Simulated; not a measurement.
# Br6Au2Rb2, a composed functional: a self-consistent calculation at fixed positions

Program: an electronic-structure code (development build), plane waves with its own PAW datasets. The cell is strained, with displaced atoms. It was generated, and needn't be a real material.

## Input

Lengths are in Å, energies in eV and positions fractional. Keys for the starting density, mixing and convergence are left out.

```yaml
crystal:
  lattice:
    - [0.021835, 7.125613, 0.045835]
    - [3.197129, -3.518468, 5.643415]
    - [5.370893, 3.544153, -5.608214]
  atoms:
    - { symbol: Br, position: [0.289682, 0.21488, 0.633247] }
    - { symbol: Br, position: [0.703575, 0.785287, 0.375031] }
    - { symbol: Au, position: [0.001197, 0.000826, 0.001584] }
    - { symbol: Rb, position: [0.758683, 0.270504, 0.74575] }
    - { symbol: Rb, position: [0.244031, 0.727227, 0.255354] }
    - { symbol: Au, position: [0.501908, 0.496214, 0.490409] }
    - { symbol: Br, position: [0.27668, 0.253589, 0.1699] }
    - { symbol: Br, position: [0.198334, 0.741173, 0.835194] }
    - { symbol: Br, position: [0.725868, 0.75199, 0.833326] }
    - { symbol: Br, position: [0.809671, 0.252759, 0.163878] }
kpoints:
  mp_grid: { grid: [2, 2, 1], shift: [0, 0, 0] }
magnetization:
  spin_polarized: false
scf:
  occupations: { method: fermi_dirac }
hamiltonian:
  pseudopotentials: { kind: paw }
  xc: { exchange: pbesol, correlation: pbesol, exx: { coeff: 0.208 } }
basis:
  ecutwfc: 420
```

## Result

The hybrid ran on the mesh above. Its free energy and density were then corrected to a 3×3×3 mesh, by adding the change that a PBEsol run showed between the two meshes.

- Free energy: -49044.3381 eV per cell, -4904.4338 eV per atom (its zero depends on the PAW datasets)
- Valence electrons: 98
- k-points at the start of the run: 4
- Spin: not polarised

Electrons near each atom are the smooth valence density's integral over a sphere (radii in Å: Br 1.40, Au 1.40, Rb 1.40). The spheres may overlap, only waves up to 11 Å⁻¹ are summed, and the values aren't ionic charges.

| Atom | Electrons |
|---|---|
| Br 1 | 6.15 |
| Br 2 | 6.22 |
| Au 3 | 17.92 |
| Rb 4 | 7.43 |
| Rb 5 | 7.43 |
| Au 6 | 17.93 |
| Br 7 | 6.10 |
| Br 8 | 6.07 |
| Br 9 | 6.09 |
| Br 10 | 6.11 |

Long-wave Fourier components of the smooth valence density, as its integral over the cell times exp(-iG·r), in electrons:

| h k l | d, Å | Re | Im |
|---|---|---|---|
| 0 0 1 | 7.439 | 3.32 | -1.02 |
| 0 1 0 | 6.230 | 0.04 | -0.49 |
| 1 0 0 | 6.062 | -0.44 | -0.09 |
| 1 -1 1 | 5.994 | 0.00 | -0.53 |
| 0 1 -1 | 5.653 | 28.3 | -0.82 |
| 1 0 1 | 5.462 | 28.8 | 0.57 |
| 1 -1 0 | 5.418 | 28.7 | 0.35 |
| 0 1 1 | 4.212 | 29.8 | 0.97 |
| 1 0 -1 | 4.187 | 37.3 | -1.12 |
| 1 -1 2 | 4.162 | 36.4 | 0.60 |
| 1 1 0 | 3.730 | 29.0 | -0.03 |
| 0 0 2 | 3.719 | 8.58 | 1.52 |
| 0 1 -2 | 3.702 | 23.2 | 2.07 |
| 1 -2 1 | 3.684 | 28.9 | 0.26 |

This state isn't known to be the ground state.
